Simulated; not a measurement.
# Cd4S4Pd4Cu4, r2SCAN: a self-consistent calculation at fixed positions

Program: an electronic-structure code (development build), plane waves with its own PAW datasets. The cell is a known structure type with other elements put in, at an estimated volume. It was generated, and needn't be a real material.

## Input

Lengths are in Å, energies in eV and positions fractional. Keys for the starting density, mixing and convergence are left out.

```yaml
crystal:
  lattice:
    - [9.318408, 0.0, 0.0]
    - [0.0, 8.346134, 0.0]
    - [0.0, 0.0, 3.867606]
  atoms:
    - { symbol: Cd, position: [0.25, 0.7172, 0.5] }
    - { symbol: Cd, position: [0.75, 0.2828, 0.5] }
    - { symbol: S, position: [0.0072, 0.7238, 0.5] }
    - { symbol: S, position: [0.9928, 0.2762, 0.5] }
    - { symbol: S, position: [0.5072, 0.2762, 0.5] }
    - { symbol: S, position: [0.4928, 0.7238, 0.5] }
    - { symbol: Cd, position: [0.5, 0.5, 0.5] }
    - { symbol: Cd, position: [0.0, 0.5, 0.5] }
    - { symbol: Pd, position: [0.25, 0.0495, 0.0] }
    - { symbol: Pd, position: [0.75, 0.9505, 0.0] }
    - { symbol: Pd, position: [0.25, 0.4743, 0.0] }
    - { symbol: Pd, position: [0.75, 0.5257, 0.0] }
    - { symbol: Cu, position: [0.0825, 0.3032, 0.0] }
    - { symbol: Cu, position: [0.9175, 0.6968, 0.0] }
    - { symbol: Cu, position: [0.5825, 0.6968, 0.0] }
    - { symbol: Cu, position: [0.4175, 0.3032, 0.0] }
kpoints:
  mp_grid: { grid: [2, 2, 5], shift: [0.0, 0.0, 0.5] }
magnetization:
  spin_polarized: false
scf:
  occupations: { method: gaussian, width: 0.0806 }
  lower_state_search: "off"
hamiltonian:
  pseudopotentials: { kind: paw }
  xc: r2scan
total_charge: -1
basis:
  ecutwfc: 500
```

## Result

- Free energy: -91129.4671 eV per cell, -5695.5917 eV per atom (its zero depends on the PAW datasets)
- Energy extrapolated to zero smearing: -91129.4579 eV per cell
- Valence electrons: 253
- k-points at the start of the run: 12
- Spin: not polarised

Electrons near each atom are the smooth valence density's integral over a sphere (radii in Å: Cd 1.40, S 1.32, Pd 1.40, Cu 1.40). The spheres may overlap, only waves up to 11 Å⁻¹ are summed, and the values aren't ionic charges.

| Atom | Electrons |
|---|---|
| Cd 1 | 19.13 |
| Cd 2 | 19.13 |
| S 3 | 6.62 |
| S 4 | 6.62 |
| S 5 | 6.62 |
| S 6 | 6.62 |
| Cd 7 | 20.39 |
| Cd 8 | 20.39 |
| Pd 9 | 17.11 |
| Pd 10 | 17.11 |
| Pd 11 | 17.89 |
| Pd 12 | 17.89 |
| Cu 13 | 19.50 |
| Cu 14 | 19.50 |
| Cu 15 | 19.50 |
| Cu 16 | 19.50 |

Long-wave Fourier components of the smooth valence density, as its integral over the cell times exp(-iG·r), in electrons:

| h k l | d, Å | Re | Im |
|---|---|---|---|
| 0 1 0 | 8.346 | -73.8 | 0.00 |
| 1 1 0 | 6.217 | -12.4 | 0.00 |
| 1 -1 0 | 6.217 | 12.4 | 0.00 |
| 2 0 0 | 4.659 | -8.69 | 0.00 |
| 0 2 0 | 4.173 | -13.3 | 0.00 |
| 2 1 0 | 4.068 | -37.3 | 0.00 |
| 2 -1 0 | 4.068 | -37.3 | 0.00 |
| 0 0 1 | 3.868 | 42.8 | 0.00 |
| 1 2 0 | 3.809 | -0.23 | 0.00 |
| 1 -2 0 | 3.809 | 0.23 | 0.00 |
| 0 1 1 | 3.509 | 16.3 | 0.00 |
| 0 1 -1 | 3.509 | 16.3 | 0.00 |
| 1 1 1 | 3.284 | -68.5 | 0.00 |
| 1 1 -1 | 3.284 | -68.5 | 0.00 |

This state isn't known to be the ground state.
